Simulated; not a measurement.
# F6RbPt, r2SCAN: a self-consistent calculation at fixed positions

Program: an electronic-structure code (development build), plane waves with its own PAW datasets. The cell is a known structure type with other elements put in, at an estimated volume. It was generated, and needn't be a real material.

## Input

Lengths are in Å, energies in eV and positions fractional. Keys for the starting density, mixing and convergence are left out.

```yaml
crystal:
  lattice:
    - [5.049579, 0.0, 0.0]
    - [-0.571712, 5.01711, 0.0]
    - [-0.571712, -0.640563, 4.976053]
  atoms:
    - { symbol: F, position: [0.0778, 0.8089, 0.7042] }
    - { symbol: F, position: [0.7042, 0.0778, 0.8089] }
    - { symbol: F, position: [0.8089, 0.7042, 0.0778] }
    - { symbol: F, position: [0.9222, 0.1911, 0.2958] }
    - { symbol: F, position: [0.2958, 0.9222, 0.1911] }
    - { symbol: F, position: [0.1911, 0.2958, 0.9222] }
    - { symbol: Rb, position: [0.5, 0.5, 0.5] }
    - { symbol: Pt, position: [0.0, 0.0, 0.0] }
kpoints:
  mp_grid: { grid: [4, 4, 4], shift: [0.0, 0.0, 0.0] }
magnetization:
  spin_polarized: false
scf:
  occupations: { method: fermi_dirac }
  lower_state_search: "off"
hamiltonian:
  pseudopotentials: { kind: paw }
  xc: r2scan
basis:
  ecutwfc: 500
```

## Result

- Free energy: -20670.3327 eV per cell, -2583.7916 eV per atom (its zero depends on the PAW datasets)
- Energy extrapolated to zero smearing: -20670.2120 eV per cell
- Valence electrons: 69
- k-points at the start of the run: 14
- Spin: not polarised

Electrons near each atom are the smooth valence density's integral over a sphere (radii in Å: F 0.96, Rb 1.40, Pt 1.40). The spheres may overlap, only waves up to 11 Å⁻¹ are summed, and the values aren't ionic charges.

| Atom | Electrons |
|---|---|
| F 1 | 6.82 |
| F 2 | 6.82 |
| F 3 | 6.82 |
| F 4 | 6.82 |
| F 5 | 6.82 |
| F 6 | 6.82 |
| Rb 7 | 7.44 |
| Pt 8 | 19.26 |

Long-wave Fourier components of the smooth valence density, as its integral over the cell times exp(-iG·r), in electrons:

| h k l | d, Å | Re | Im |
|---|---|---|---|
| 0 0 1 | 4.976 | 20.2 | 0.00 |
| 0 1 0 | 4.976 | 20.2 | 0.00 |
| 1 0 0 | 4.976 | 20.2 | 0.00 |
| 0 1 -1 | 3.767 | 17.3 | 0.00 |
| 1 0 -1 | 3.767 | 17.3 | 0.00 |
| 1 -1 0 | 3.767 | 17.3 | 0.00 |
| 0 1 1 | 3.313 | 15.6 | 0.00 |
| 1 1 0 | 3.313 | 15.6 | 0.00 |
| 1 0 1 | 3.313 | 15.6 | 0.00 |
| 1 1 -1 | 3.004 | 11.5 | 0.00 |
| 1 -1 1 | 3.004 | 11.5 | 0.00 |
| 1 -1 -1 | 3.004 | 11.5 | 0.00 |
| 1 1 1 | 2.564 | -19.4 | 0.00 |
| 0 0 2 | 2.488 | 1.92 | 0.00 |

This state isn't known to be the ground state.
